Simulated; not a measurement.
# Co4P4, a composed functional: a self-consistent calculation at fixed positions

Program: an electronic-structure code (development build), plane waves with its own PAW datasets. The cell matches entry 9008928 of the Crystallography Open Database, at 0.995 times its volume per atom.

## Input

Lengths are in Å, energies in eV and positions fractional. Keys for the starting density, mixing and convergence are left out.

```yaml
crystal:
  lattice:
    - [5.589322, 0.0, 0.0]
    - [0.0, 5.067226, 0.0]
    - [0.0, 0.0, 3.275329]
  atoms:
    - { symbol: Co, position: [0.2, 0.005, 0.25] }
    - { symbol: Co, position: [0.8, 0.995, 0.75] }
    - { symbol: Co, position: [0.7, 0.495, 0.75] }
    - { symbol: Co, position: [0.3, 0.505, 0.25] }
    - { symbol: P, position: [0.57, 0.19, 0.25] }
    - { symbol: P, position: [0.43, 0.81, 0.75] }
    - { symbol: P, position: [0.07, 0.31, 0.75] }
    - { symbol: P, position: [0.93, 0.69, 0.25] }
kpoints:
  mp_grid: { grid: [2, 3, 4], shift: [0, 0, 0] }
magnetization:
  spin_polarized: false
scf:
  occupations: { method: fermi_dirac, width: 0.0769 }
hamiltonian:
  pseudopotentials: { kind: paw }
  xc:
    exchange: hjs_pbesol
    correlation: pbesol
    exx: { coeff: 0.208, omega: 0.206 }
basis:
  ecutwfc: 420
```

## Result

The hybrid ran on the mesh above. Its free energy and density were then corrected to a 3×4×6 mesh, by adding the change that a PBEsol run showed between the two meshes.

- Free energy: -23377.8098 eV per cell, -2922.2262 eV per atom (its zero depends on the PAW datasets)
- Valence electrons: 88
- k-points at the start of the run: 12
- Spin: not polarised

Electrons near each atom are the smooth valence density's integral over a sphere (radii in Å: Co 1.39, P 1.39). The spheres may overlap, only waves up to 11 Å⁻¹ are summed, and the values aren't ionic charges.

| Atom | Electrons |
|---|---|
| Co 1 | 17.53 |
| Co 2 | 17.53 |
| Co 3 | 17.53 |
| Co 4 | 17.53 |
| P 5 | 5.02 |
| P 6 | 5.02 |
| P 7 | 5.02 |
| P 8 | 5.02 |

Long-wave Fourier components of the smooth valence density, as its integral over the cell times exp(-iG·r), in electrons:

| h k l | d, Å | Re | Im |
|---|---|---|---|
| 1 1 0 | 3.754 | 13.8 | 0.00 |
| 1 -1 0 | 3.754 | 13.8 | 0.00 |
| 1 0 1 | 2.826 | -44.1 | 0.00 |
| 1 0 -1 | 2.826 | 44.1 | 0.00 |
| 2 0 0 | 2.795 | -35.9 | 0.00 |
| 0 2 0 | 2.534 | 42.6 | 0.00 |
| 1 1 1 | 2.468 | 2.91 | 0.00 |
| 1 1 -1 | 2.468 | -2.91 | 0.00 |
| 1 -1 1 | 2.468 | -2.91 | 0.00 |
| 1 -1 -1 | 2.468 | 2.91 | 0.00 |
| 2 1 0 | 2.447 | -3.49 | 0.00 |
| 2 -1 0 | 2.447 | 3.49 | 0.00 |
| 1 2 0 | 2.308 | -1.61 | 0.00 |
| 1 -2 0 | 2.308 | 1.61 | 0.00 |

This state isn't known to be the ground state.
